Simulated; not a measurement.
# Au3Ti3Ce3, PBE: a self-consistent calculation at fixed positions

Program: an electronic-structure code (development build), plane waves with its own PAW datasets. The cell is a known structure type with other elements put in, at an estimated volume. It was generated, and needn't be a real material.

## Input

Lengths are in Å, energies in eV and positions fractional. Keys for the starting density, mixing and convergence are left out.

```yaml
crystal:
  lattice:
    - [7.41011591, 0.0, 0.0]
    - [-3.70505845, 6.41734917, 0.0]
    - [0.0, 0.0, 3.88067845]
  atoms:
    - { symbol: Au, position: [0.0, 0.0, 0.0] }
    - { symbol: Ti, position: [0.7487, 0.0, 0.5] }
    - { symbol: Ti, position: [0.2513, 0.2513, 0.5] }
    - { symbol: Ti, position: [0.0, 0.7487, 0.5] }
    - { symbol: Au, position: [0.3333, 0.6667, 0.5] }
    - { symbol: Au, position: [0.6667, 0.3333, 0.5] }
    - { symbol: Ce, position: [0.40834, 0.0, 0.0] }
    - { symbol: Ce, position: [0.59166, 0.59166, 0.0] }
    - { symbol: Ce, position: [0.0, 0.40834, 0.0] }
kpoints:
  mp_grid: { grid: [3, 3, 5], shift: [0.0, 0.0, 0.5] }
magnetization:
  spin_polarized: true
scf:
  occupations: { method: fermi_dirac, width: 0.1299 }
hamiltonian:
  pseudopotentials: { kind: paw }
  xc: pbe
basis:
  ecutwfc: 420
```

## Result

- Free energy: -66675.8458 eV per cell, -7408.4273 eV per atom (its zero depends on the PAW datasets)
- Energy extrapolated to zero smearing: -66675.2231 eV per cell
- Valence electrons: 129
- k-points at the start of the run: 12
- Spin: collinear
- Total spin moment of the cell: about 0.4 μB

Electrons near each atom are the smooth valence density's integral over a sphere (radii in Å: Au 1.40, Ti 1.40, Ce 1.40). The spheres may overlap, only waves up to 11 Å⁻¹ are summed, and the values aren't ionic charges. The spin moments are the program's own, from other spheres that don't overlap.

| Atom | Electrons | Spin moment, μB |
|---|---|---|
| Au 1 | 18.18 | 0.00 |
| Ti 2 | 10.88 | 0.04 |
| Ti 3 | 10.88 | 0.04 |
| Ti 4 | 10.88 | 0.04 |
| Au 5 | 18.12 | 0.00 |
| Au 6 | 18.12 | 0.00 |
| Ce 7 | 9.50 | 0.04 |
| Ce 8 | 9.50 | 0.04 |
| Ce 9 | 9.50 | 0.04 |

Long-wave Fourier components of the smooth valence density, as its integral over the cell times exp(-iG·r), in electrons:

| h k l | d, Å | Re | Im |
|---|---|---|---|
| 1 -1 0 | 6.417 | 3.95 | 0.00 |
| 0 1 0 | 6.417 | 3.96 | 0.00 |
| 1 0 0 | 6.417 | 3.96 | 0.00 |
| 0 0 1 | 3.881 | -20.5 | 0.00 |
| 1 -2 0 | 3.705 | 24.5 | 4.52 |
| 2 -1 0 | 3.705 | 24.5 | -4.52 |
| 1 1 0 | 3.705 | 24.5 | 4.53 |
| 1 -1 1 | 3.321 | 14.0 | 0.00 |
| 1 -1 -1 | 3.321 | 14.0 | 0.00 |
| 0 1 1 | 3.321 | 14.0 | 0.00 |
| 0 1 -1 | 3.321 | 14.0 | 0.00 |
| 1 0 1 | 3.321 | 14.0 | 0.00 |
| 1 0 -1 | 3.321 | 14.0 | 0.00 |
| 2 -2 0 | 3.209 | 1.63 | 0.00 |

This state isn't known to be the ground state. An open f shell has many self-consistent states, and a run often ends in a higher one.
